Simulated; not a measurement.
# Se2PrRb, PBE: a self-consistent calculation at fixed positions

Program: an electronic-structure code (development build), plane waves with its own PAW datasets. The cell is strained, with displaced atoms. It was generated, and needn't be a real material.

## Input

Lengths are in Å, energies in eV and positions fractional. Keys for the starting density, mixing and convergence are left out.

```yaml
crystal:
  lattice:
    - [4.278631, -0.009534, 0.005424]
    - [-2.147573, 3.7227, 0.013187]
    - [-2.132241, 1.277338, 7.738306]
  atoms:
    - { symbol: Se, position: [0.23855, 0.739111, 0.698404] }
    - { symbol: Se, position: [0.809907, 0.230398, 0.315532] }
    - { symbol: Pr, position: [0.482101, 0.446822, 0.493474] }
    - { symbol: Rb, position: [0.974154, 0.980566, 0.989142] }
kpoints:
  mp_grid: { grid: [5, 5, 3], shift: [0.5, 0.0, 0.5] }
magnetization:
  spin_polarized: false
scf:
  occupations: { method: fermi_dirac }
  lower_state_search: "off"
hamiltonian:
  pseudopotentials: { kind: paw }
  xc: pbe
basis:
  ecutwfc: 420
```

## Result

- Free energy: -21146.0167 eV per cell, -5286.5042 eV per atom (its zero depends on the PAW datasets)
- Energy extrapolated to zero smearing: -21145.7648 eV per cell
- Valence electrons: 54
- k-points at the start of the run: 38
- Spin: not polarised

Electrons near each atom are the smooth valence density's integral over a sphere (radii in Å: Se 1.40, Pr 1.40, Rb 1.40). The spheres may overlap, only waves up to 11 Å⁻¹ are summed, and the values aren't ionic charges.

| Atom | Electrons |
|---|---|
| Se 1 | 15.14 |
| Se 2 | 15.20 |
| Pr 3 | 10.47 |
| Rb 4 | 7.47 |

Long-wave Fourier components of the smooth valence density, as its integral over the cell times exp(-iG·r), in electrons:

| h k l | d, Å | Re | Im |
|---|---|---|---|
| 0 0 1 | 7.736 | -14.3 | 0.57 |
| 0 0 2 | 3.868 | -5.80 | 3.00 |
| 1 -1 -1 | 3.670 | 1.15 | 1.13 |
| 0 1 0 | 3.666 | -0.87 | -1.65 |
| 1 0 0 | 3.659 | 3.51 | -0.81 |
| 0 1 1 | 3.549 | -11.4 | 2.32 |
| 1 -1 0 | 3.537 | -11.0 | 4.43 |
| 1 0 -1 | 3.520 | -11.9 | 3.57 |
| 1 -1 -2 | 3.132 | 29.8 | -5.38 |
| 1 0 1 | 3.130 | 28.5 | -1.74 |
| 0 1 -1 | 3.118 | 30.6 | 4.84 |
| 0 1 2 | 2.914 | 12.9 | -1.08 |
| 1 -1 1 | 2.898 | 10.6 | -2.18 |
| 1 0 -2 | 2.885 | 9.04 | -0.75 |

This state isn't known to be the ground state.
